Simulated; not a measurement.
# Fe4Cr2Ga2F, a composed functional +U: a self-consistent calculation at fixed positions

Program: an electronic-structure code (development build), plane waves with its own PAW datasets. The cell is a crystal's, with a point defect. It was generated, and needn't be a real material.

## Input

Lengths are in Å, energies in eV and positions fractional. Keys for the starting density, mixing and convergence are left out.

```yaml
crystal:
  lattice:
    - [-2.983611, -0.038362, 2.972632]
    - [3.039081, 0.018897, 3.028102]
    - [0.057258, 5.956063, -0.019465]
  atoms:
    - { symbol: Fe, position: [0.006903, 0.493225, 0.23577] }
    - { symbol: Fe, position: [0.505874, 0.98827, 0.754863] }
    - { symbol: Fe, position: [0.975274, 0.493744, 0.751546] }
    - { symbol: Fe, position: [0.50931, 0.00464, 0.238517] }
    - { symbol: Cr, position: [0.990029, 0.994587, 0.990419] }
    - { symbol: Cr, position: [0.514881, 0.489761, 0.504133] }
    - { symbol: Ga, position: [0.992551, 0.03353, 0.494761] }
    - { symbol: Ga, position: [0.51182, 0.5148, 0.004848] }
    - { symbol: F, position: [0.897205, 0.609279, 0.015258] }
kpoints:
  mp_grid: { grid: [4, 4, 3], shift: [0.0, 0.0, 0.5] }
magnetization:
  spin_polarized: false
scf:
  occupations: { method: fermi_dirac, width: 0.0145 }
  lower_state_search: "off"
hamiltonian:
  pseudopotentials: { kind: paw }
  xc: { exchange: pbe, correlation: lda }
  hubbard:
    projectors: atomic
    sites:
      - { species: Cr, l: d, u_eff: 5.42 }
      - { species: Fe, l: d, u_eff: 2.25 }
total_charge: -1
basis:
  ecutwfc: 420
```

## Result

- Free energy: -33244.4423 eV per cell, -3693.8269 eV per atom (its zero depends on the PAW datasets)
- Energy extrapolated to zero smearing: -33244.4387 eV per cell
- Valence electrons: 126
- k-points at the start of the run: 26
- Spin: not polarised

Electrons near each atom are the smooth valence density's integral over a sphere (radii in Å: Fe 1.40, Cr 1.40, Ga 1.40, F 0.96). The spheres may overlap, only waves up to 11 Å⁻¹ are summed, and the values aren't ionic charges.

| Atom | Electrons |
|---|---|
| Fe 1 | 18.14 |
| Fe 2 | 15.98 |
| Fe 3 | 16.85 |
| Fe 4 | 15.97 |
| Cr 5 | 14.49 |
| Cr 6 | 13.48 |
| Ga 7 | 12.42 |
| Ga 8 | 13.44 |
| F 9 | 7.64 |

Eigenvalues of the Hubbard occupation matrices (for one spin):

- Fe 1 3d: 0.46 0.76 0.82 0.88 0.90
- Fe 2 3d: 0.58 0.62 0.85 0.86 0.88
- Fe 3 3d: 0.45 0.76 0.81 0.89 0.90
- Fe 4 3d: 0.61 0.62 0.84 0.86 0.88
- Cr 5 3d: 0.23 0.34 0.69 0.83 0.93
- Cr 6 3d: 0.17 0.18 0.83 0.84 0.91

Long-wave Fourier components of the smooth valence density, as its integral over the cell times exp(-iG·r), in electrons:

| h k l | d, Å | Re | Im |
|---|---|---|---|
| 0 0 1 | 5.955 | 9.31 | -0.19 |
| 0 1 0 | 4.290 | -4.72 | 1.68 |
| 1 0 0 | 4.211 | 4.65 | 9.39 |
| 0 1 1 | 3.495 | -3.95 | 8.15 |
| 1 0 -1 | 3.468 | 7.26 | 3.54 |
| 0 1 -1 | 3.466 | -1.87 | 6.72 |
| 1 0 1 | 3.409 | 3.38 | 3.05 |
| 1 -1 0 | 3.010 | -10.6 | -2.48 |
| 1 1 0 | 3.000 | -14.3 | -3.79 |
| 0 0 2 | 2.978 | -3.80 | -3.10 |
| 1 -1 -1 | 2.708 | -3.91 | -5.40 |
| 1 1 -1 | 2.687 | -10.4 | 0.53 |
| 1 1 1 | 2.672 | -3.72 | 2.15 |
| 1 -1 1 | 2.666 | -1.98 | -4.57 |

This state isn't known to be the ground state.
